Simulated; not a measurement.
# Tl3Ga, a composed functional: a self-consistent calculation at fixed positions

Program: an electronic-structure code (development build), plane waves with its own PAW datasets. The cell is a known structure type with other elements put in, at an estimated volume. It was generated, and needn't be a real material.

## Input

Lengths are in Å, energies in eV and positions fractional. Keys for the starting density, mixing and convergence are left out.

```yaml
crystal:
  lattice:
    - [4.542773, 0.0, 0.0]
    - [0.0, 4.542773, 0.0]
    - [0.0, 0.0, 4.542773]
  atoms:
    - { symbol: Tl, position: [0.0, 0.5, 0.5] }
    - { symbol: Tl, position: [0.5, 0.0, 0.5] }
    - { symbol: Tl, position: [0.5, 0.5, 0.0] }
    - { symbol: Ga, position: [0.0, 0.0, 0.0] }
kpoints:
  mp_grid: { grid: [4, 4, 4], shift: [0.5, 0.5, 0.5] }
magnetization:
  spin_polarized: false
scf:
  occupations: { method: fermi_dirac, width: 0.1347 }
  lower_state_search: "off"
hamiltonian:
  pseudopotentials: { kind: paw }
  xc: { exchange: rpw86, correlation: none }
basis:
  ecutwfc: 420
```

## Result

- Free energy: -37943.8137 eV per cell, -9485.9534 eV per atom (its zero depends on the PAW datasets)
- Energy extrapolated to zero smearing: -37943.7703 eV per cell
- Valence electrons: 52
- k-points at the start of the run: 4
- Spin: not polarised

Electrons near each atom are the smooth valence density's integral over a sphere (radii in Å: Tl 1.40, Ga 1.40). The spheres may overlap, only waves up to 11 Å⁻¹ are summed, and the values aren't ionic charges.

| Atom | Electrons |
|---|---|
| Tl 1 | 11.39 |
| Tl 2 | 11.39 |
| Tl 3 | 11.39 |
| Ga 4 | 11.85 |

Long-wave Fourier components of the smooth valence density, as its integral over the cell times exp(-iG·r), in electrons:

| h k l | d, Å | Re | Im |
|---|---|---|---|
| 0 0 1 | 4.543 | 1.26 | 0.00 |
| 0 1 0 | 4.543 | 1.26 | 0.00 |
| 1 0 0 | 4.543 | 1.26 | 0.00 |
| 0 1 1 | 3.212 | 2.01 | 0.00 |
| 0 1 -1 | 3.212 | 2.01 | 0.00 |
| 1 0 1 | 3.212 | 2.01 | 0.00 |
| 1 0 -1 | 3.212 | 2.01 | 0.00 |
| 1 1 0 | 3.212 | 2.01 | 0.00 |
| 1 -1 0 | 3.212 | 2.01 | 0.00 |
| 1 1 1 | 2.623 | 26.0 | 0.00 |
| 1 1 -1 | 2.623 | 26.0 | 0.00 |
| 1 -1 1 | 2.623 | 26.0 | 0.00 |
| 1 -1 -1 | 2.623 | 26.0 | 0.00 |
| 0 0 2 | 2.271 | 21.8 | 0.00 |

This state isn't known to be the ground state.
